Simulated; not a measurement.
# W2Li2O8Ni, RPBE: a self-consistent calculation at fixed positions

Program: an electronic-structure code (development build), plane waves with its own PAW datasets. The cell is strained, with displaced atoms. It was generated, and needn't be a real material.

## Input

Lengths are in Å, energies in eV and positions fractional. Keys for the starting density, mixing and convergence are left out.

```yaml
crystal:
  lattice:
    - [4.92819, -0.019045, -0.02799]
    - [-2.437338, 5.060186, -0.059681]
    - [0.112127, 2.103664, 5.385545]
  atoms:
    - { symbol: W, position: [0.265954, 0.52889, 0.668341] }
    - { symbol: W, position: [0.729805, 0.475414, 0.326168] }
    - { symbol: Li, position: [0.025488, 0.061638, 0.27012] }
    - { symbol: Li, position: [0.977485, 0.927021, 0.755163] }
    - { symbol: O, position: [0.966788, 0.229502, 0.913214] }
    - { symbol: O, position: [0.023299, 0.764001, 0.092409] }
    - { symbol: O, position: [0.531631, 0.755792, 0.802156] }
    - { symbol: O, position: [0.477347, 0.254059, 0.192872] }
    - { symbol: O, position: [0.535835, 0.718267, 0.337934] }
    - { symbol: O, position: [0.438342, 0.276818, 0.67273] }
    - { symbol: O, position: [0.049909, 0.727192, 0.553793] }
    - { symbol: O, position: [0.964185, 0.283177, 0.442931] }
    - { symbol: Ni, position: [0.490987, 0.990175, 0.008609] }
kpoints:
  mp_grid: { grid: [4, 4, 4], shift: [0.5, 0.0, 0.0] }
magnetization:
  spin_polarized: false
scf:
  occupations: { method: cold, width: 0.0311 }
  lower_state_search: "off"
hamiltonian:
  pseudopotentials: { kind: paw }
  xc: rpbe
basis:
  ecutwfc: 420
```

## Result

- Free energy: -31608.7254 eV per cell, -2431.4404 eV per atom (its zero depends on the PAW datasets)
- Energy extrapolated to zero smearing: -31608.7257 eV per cell
- Valence electrons: 100
- k-points at the start of the run: 32
- Spin: not polarised

Electrons near each atom are the smooth valence density's integral over a sphere (radii in Å: W 1.40, Li 1.40, O 0.95, Ni 1.38). The spheres may overlap, only waves up to 11 Å⁻¹ are summed, and the values aren't ionic charges.

| Atom | Electrons |
|---|---|
| W 1 | 13.81 |
| W 2 | 13.82 |
| Li 3 | 3.51 |
| Li 4 | 3.61 |
| O 5 | 5.78 |
| O 6 | 5.85 |
| O 7 | 5.81 |
| O 8 | 5.86 |
| O 9 | 5.79 |
| O 10 | 5.77 |
| O 11 | 5.80 |
| O 12 | 5.76 |
| Ni 13 | 17.43 |

Long-wave Fourier components of the smooth valence density, as its integral over the cell times exp(-iG·r), in electrons:

| h k l | d, Å | Re | Im |
|---|---|---|---|
| 0 0 1 | 5.416 | 2.67 | -1.02 |
| 0 1 0 | 4.731 | -2.87 | 1.42 |
| 0 1 1 | 4.410 | 24.5 | 0.27 |
| 1 -1 0 | 4.376 | -10.8 | 0.27 |
| 1 0 0 | 4.365 | -12.9 | -1.58 |
| 1 0 1 | 3.729 | 2.30 | 1.31 |
| 1 -1 -1 | 3.686 | 5.30 | -1.61 |
| 1 -1 1 | 3.178 | -27.7 | 0.21 |
| 1 0 -1 | 3.143 | -25.8 | -0.20 |
| 0 1 -1 | 3.070 | 26.0 | 0.35 |
| 0 1 2 | 2.813 | 19.5 | 0.13 |
| 1 1 1 | 2.730 | -24.1 | -1.23 |
| 1 -2 -1 | 2.718 | -23.5 | 0.04 |
| 0 0 2 | 2.708 | 1.56 | -0.97 |

This state isn't known to be the ground state.
